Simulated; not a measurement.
# Cu2F2, a composed functional: a self-consistent calculation at fixed positions

Program: an electronic-structure code (development build), plane waves with its own PAW datasets. The cell is strained, with displaced atoms. It was generated, and needn't be a real material.

## Input

Lengths are in Å, energies in eV and positions fractional. Keys for the starting density, mixing and convergence are left out.

```yaml
crystal:
  lattice:
    - [-2.185407, 0.038589, 2.194769]
    - [2.100036, -0.131605, 2.109398]
    - [-0.170194, 4.255231, -0.093016]
  atoms:
    - { symbol: Cu, position: [0.984801, 0.012633, 0.023725], spin: 1.0 }
    - { symbol: Cu, position: [0.496214, 0.506388, 0.519621], spin: 1.0 }
    - { symbol: F, position: [0.983596, 0.474009, 0.243088] }
    - { symbol: F, position: [0.449103, 0.008518, 0.759313] }
kpoints:
  mp_grid: { grid: [4, 4, 3], shift: [0, 0, 0] }
magnetization:
  spin_polarized: true
scf:
  occupations: { method: fermi_dirac }
hamiltonian:
  pseudopotentials: { kind: paw }
  xc: { exchange: pbesol, correlation: pbesol, exx: { coeff: 0.071 } }
basis:
  ecutwfc: 420
```

## Result

The hybrid ran on the mesh above. Its free energy and density were then corrected to a 6×6×4 mesh, by adding the change that a PBEsol run showed between the two meshes.

- Free energy: -14779.7395 eV per cell, -3694.9349 eV per atom (its zero depends on the PAW datasets)
- Valence electrons: 52
- k-points at the start of the run: 26
- Spin: collinear, with every site's spin moment under 0.01 μB

Electrons near each atom are the smooth valence density's integral over a sphere (radii in Å: Cu 1.40, F 0.96). The spheres may overlap, only waves up to 11 Å⁻¹ are summed, and the values aren't ionic charges.

| Atom | Electrons |
|---|---|
| Cu 1 | 20.53 |
| Cu 2 | 19.78 |
| F 3 | 7.01 |
| F 4 | 6.91 |

Long-wave Fourier components of the smooth valence density, as its integral over the cell times exp(-iG·r), in electrons:

| h k l | d, Å | Re | Im |
|---|---|---|---|
| 0 0 1 | 4.242 | 0.56 | -0.43 |
| 1 0 0 | 3.096 | 0.17 | -0.09 |
| 0 1 0 | 2.968 | 0.04 | -1.73 |
| 0 1 -1 | 2.539 | 27.5 | -7.65 |
| 1 0 1 | 2.532 | 28.7 | -11.6 |
| 1 0 -1 | 2.471 | 24.0 | 14.4 |
| 0 1 1 | 2.337 | 24.8 | 3.97 |
| 1 1 0 | 2.149 | 16.0 | -2.27 |
| 1 -1 0 | 2.136 | 15.8 | 1.59 |
| 0 0 2 | 2.121 | 14.7 | -6.37 |
| 1 -1 1 | 1.973 | 1.27 | 1.17 |
| 1 1 -1 | 1.954 | -0.50 | 0.53 |
| 1 1 1 | 1.883 | -0.34 | -0.02 |
| 1 -1 -1 | 1.849 | -2.29 | 1.11 |

This state isn't known to be the ground state.
